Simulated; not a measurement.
# Sn2Mo6, a composed functional: a self-consistent calculation at fixed positions

Program: an electronic-structure code (development build), plane waves with its own PAW datasets. The cell is disordered. It was generated, and needn't be a real material.

## Input

Lengths are in Å, energies in eV and positions fractional. Keys for the starting density, mixing and convergence are left out.

```yaml
crystal:
  lattice:
    - [5.159655, -0.529329, -0.389769]
    - [0.108634, 5.506308, 0.373984]
    - [-1.720933, 0.387741, 5.00864]
  atoms:
    - { symbol: Sn, position: [0.476329, 0.147645, 0.036203] }
    - { symbol: Sn, position: [0.892345, 0.952314, 0.413354] }
    - { symbol: Mo, position: [0.698133, 0.42081, 0.659944] }
    - { symbol: Mo, position: [0.658404, 0.59175, 0.125132] }
    - { symbol: Mo, position: [0.153368, 0.788366, 0.112261] }
    - { symbol: Mo, position: [0.091526, 0.301616, 0.161233] }
    - { symbol: Mo, position: [0.433033, 0.983458, 0.586535] }
    - { symbol: Mo, position: [0.20898, 0.521873, 0.663826] }
kpoints:
  mp_grid: { grid: [4, 4, 4], shift: [0.5, 0.0, 0.5] }
magnetization:
  spin_polarized: false
scf:
  occupations: { method: fermi_dirac }
  lower_state_search: "off"
hamiltonian:
  pseudopotentials: { kind: paw }
  xc: { exchange: pbe, correlation: lda }
basis:
  ecutwfc: 420
```

## Result

- Free energy: -42169.4866 eV per cell, -5271.1858 eV per atom (its zero depends on the PAW datasets)
- Energy extrapolated to zero smearing: -42169.3533 eV per cell
- Valence electrons: 112
- k-points at the start of the run: 32
- Spin: not polarised

Electrons near each atom are the smooth valence density's integral over a sphere (radii in Å: Sn 1.40, Mo 1.40). The spheres may overlap, only waves up to 11 Å⁻¹ are summed, and the values aren't ionic charges.

| Atom | Electrons |
|---|---|
| Sn 1 | 12.99 |
| Sn 2 | 12.86 |
| Mo 3 | 12.78 |
| Mo 4 | 12.94 |
| Mo 5 | 12.82 |
| Mo 6 | 12.94 |
| Mo 7 | 12.91 |
| Mo 8 | 12.83 |

Long-wave Fourier components of the smooth valence density, as its integral over the cell times exp(-iG·r), in electrons:

| h k l | d, Å | Re | Im |
|---|---|---|---|
| 0 1 0 | 5.469 | -2.73 | -2.03 |
| 0 0 1 | 4.841 | 2.33 | -8.10 |
| 1 0 0 | 4.764 | -3.52 | -5.20 |
| 1 0 -1 | 4.359 | -4.87 | 7.75 |
| 0 1 1 | 3.829 | -2.67 | -12.9 |
| 1 -1 0 | 3.663 | -5.00 | -10.2 |
| 1 -1 -1 | 3.646 | -1.39 | 5.14 |
| 1 1 0 | 3.526 | -2.34 | 1.03 |
| 0 1 -1 | 3.450 | -9.93 | 5.90 |
| 1 1 -1 | 3.212 | -0.90 | -4.21 |
| 1 0 1 | 2.877 | -2.02 | -15.7 |
| 0 2 0 | 2.735 | 12.6 | 3.40 |
| 1 0 -2 | 2.612 | 1.54 | -7.85 |
| 1 1 1 | 2.588 | -6.29 | -3.34 |

This state isn't known to be the ground state.
